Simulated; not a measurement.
# Cs4F24Bi4, a composed functional: a self-consistent calculation at fixed positions

Program: an electronic-structure code (development build), plane waves with its own PAW datasets. The cell is a slab in vacuum. It was generated, and needn't be a real material.

## Input

Lengths are in Å, energies in eV and positions fractional. Keys for the starting density, mixing and convergence are left out.

```yaml
crystal:
  lattice:
    - [5.377228, 0.0, 0.0]
    - [-0.551159, 5.428322, 0.0]
    - [0.0, 0.0, 29.235944]
  atoms:
    - { symbol: Cs, position: [0.428493, 0.473921, 0.112386] }
    - { symbol: Cs, position: [0.312876, 0.341878, 0.275749] }
    - { symbol: Cs, position: [0.260658, 0.211752, 0.465143] }
    - { symbol: Cs, position: [0.167906, 0.081673, 0.657569] }
    - { symbol: F, position: [0.01134, 0.63138, 0.155001] }
    - { symbol: F, position: [0.980493, 0.513008, 0.336234] }
    - { symbol: F, position: [0.821098, 0.408742, 0.526115] }
    - { symbol: F, position: [0.735374, 0.232728, 0.712141] }
    - { symbol: F, position: [0.704191, 0.007925, 0.146212] }
    - { symbol: F, position: [0.59238, 0.921735, 0.328437] }
    - { symbol: F, position: [0.517173, 0.767829, 0.500676] }
    - { symbol: F, position: [0.420683, 0.670773, 0.690045] }
    - { symbol: F, position: [0.675036, 0.720318, 0.037816] }
    - { symbol: F, position: [0.568406, 0.681462, 0.210104] }
    - { symbol: F, position: [0.538325, 0.481321, 0.39716] }
    - { symbol: F, position: [0.36065, 0.428376, 0.582013] }
    - { symbol: F, position: [0.873454, 0.213154, 0.053721] }
    - { symbol: F, position: [0.718099, 0.140742, 0.235738] }
    - { symbol: F, position: [0.717793, 0.027848, 0.416303] }
    - { symbol: F, position: [0.533734, 0.914248, 0.592934] }
    - { symbol: F, position: [0.249015, 0.831786, 0.061382] }
    - { symbol: F, position: [0.068993, 0.735594, 0.258135] }
    - { symbol: F, position: [0.986227, 0.655574, 0.421395] }
    - { symbol: F, position: [0.887235, 0.43164, 0.610761] }
    - { symbol: F, position: [0.229854, 0.05791, 0.176639] }
    - { symbol: F, position: [0.066295, 0.016335, 0.365358] }
    - { symbol: F, position: [0.955672, 0.860114, 0.536016] }
    - { symbol: F, position: [0.912698, 0.727976, 0.726465] }
    - { symbol: Bi, position: [0.007473, 0.048549, 0.012107] }
    - { symbol: Bi, position: [0.867425, 0.871319, 0.20228] }
    - { symbol: Bi, position: [0.845628, 0.823176, 0.383426] }
    - { symbol: Bi, position: [0.675612, 0.64045, 0.560754] }
kpoints:
  mp_grid: { grid: [4, 4, 1], shift: [0.5, 0.0, 0.0] }
magnetization:
  spin_polarized: false
scf:
  occupations: { method: cold, width: 0.0799 }
  lower_state_search: "off"
hamiltonian:
  pseudopotentials: { kind: paw }
  xc: { exchange: { rpbe: 0.88, b88: 0.12 }, correlation: pbe }
basis:
  ecutwfc: 420
```

## Result

- Free energy: -91821.4398 eV per cell, -2869.4200 eV per atom (its zero depends on the PAW datasets)
- Energy extrapolated to zero smearing: -91821.4358 eV per cell
- Valence electrons: 264
- k-points at the start of the run: 8
- Spin: not polarised

Electrons near each atom are the smooth valence density's integral over a sphere (radii in Å: Cs 1.40, F 0.96, Bi 1.40). The spheres may overlap, only waves up to 11 Å⁻¹ are summed, and the values aren't ionic charges.

| Atom | Electrons |
|---|---|
| Cs 1 | 6.72 |
| Cs 2 | 6.73 |
| Cs 3 | 6.71 |
| Cs 4 | 6.69 |
| F 5 | 6.68 |
| F 6 | 6.63 |
| F 7 | 6.78 |
| F 8 | 6.38 |
| F 9 | 6.69 |
| F 10 | 6.63 |
| F 11 | 6.69 |
| F 12 | 6.40 |
| F 13 | 6.59 |
| F 14 | 6.80 |
| F 15 | 6.62 |
| F 16 | 6.66 |
| F 17 | 6.90 |
| F 18 | 6.70 |
| F 19 | 6.99 |
| F 20 | 6.68 |
| F 21 | 6.60 |
| F 22 | 6.63 |
| F 23 | 6.99 |
| F 24 | 6.61 |
| F 25 | 6.62 |
| F 26 | 7.12 |
| F 27 | 6.72 |
| F 28 | 6.36 |
| Bi 29 | 13.24 |
| Bi 30 | 13.25 |
| Bi 31 | 15.73 |
| Bi 32 | 13.34 |

Long-wave Fourier components of the smooth valence density, as its integral over the cell times exp(-iG·r), in electrons:

| h k l | d, Å | Re | Im |
|---|---|---|---|
| 0 0 1 | 29.236 | -53.4 | -67.2 |
| 0 0 2 | 14.618 | 10.3 | -48.1 |
| 0 0 3 | 9.745 | 13.4 | -8.68 |
| 0 0 4 | 7.309 | 0.22 | -0.50 |
| 0 0 5 | 5.847 | 35.3 | 11.7 |
| 0 1 0 | 5.428 | 18.4 | 42.7 |
| 1 0 0 | 5.350 | 22.9 | 43.8 |
| 0 1 1 | 5.337 | 37.9 | -34.6 |
| 0 1 -1 | 5.337 | 4.46 | 7.62 |
| 1 0 1 | 5.262 | 20.1 | -32.7 |
| 1 0 -1 | 5.262 | 2.09 | -2.55 |
| 0 1 2 | 5.089 | 0.60 | 3.34 |
| 0 1 -2 | 5.089 | -6.88 | -5.77 |
| 1 0 2 | 5.024 | -0.89 | 16.0 |

This state isn't known to be the ground state.
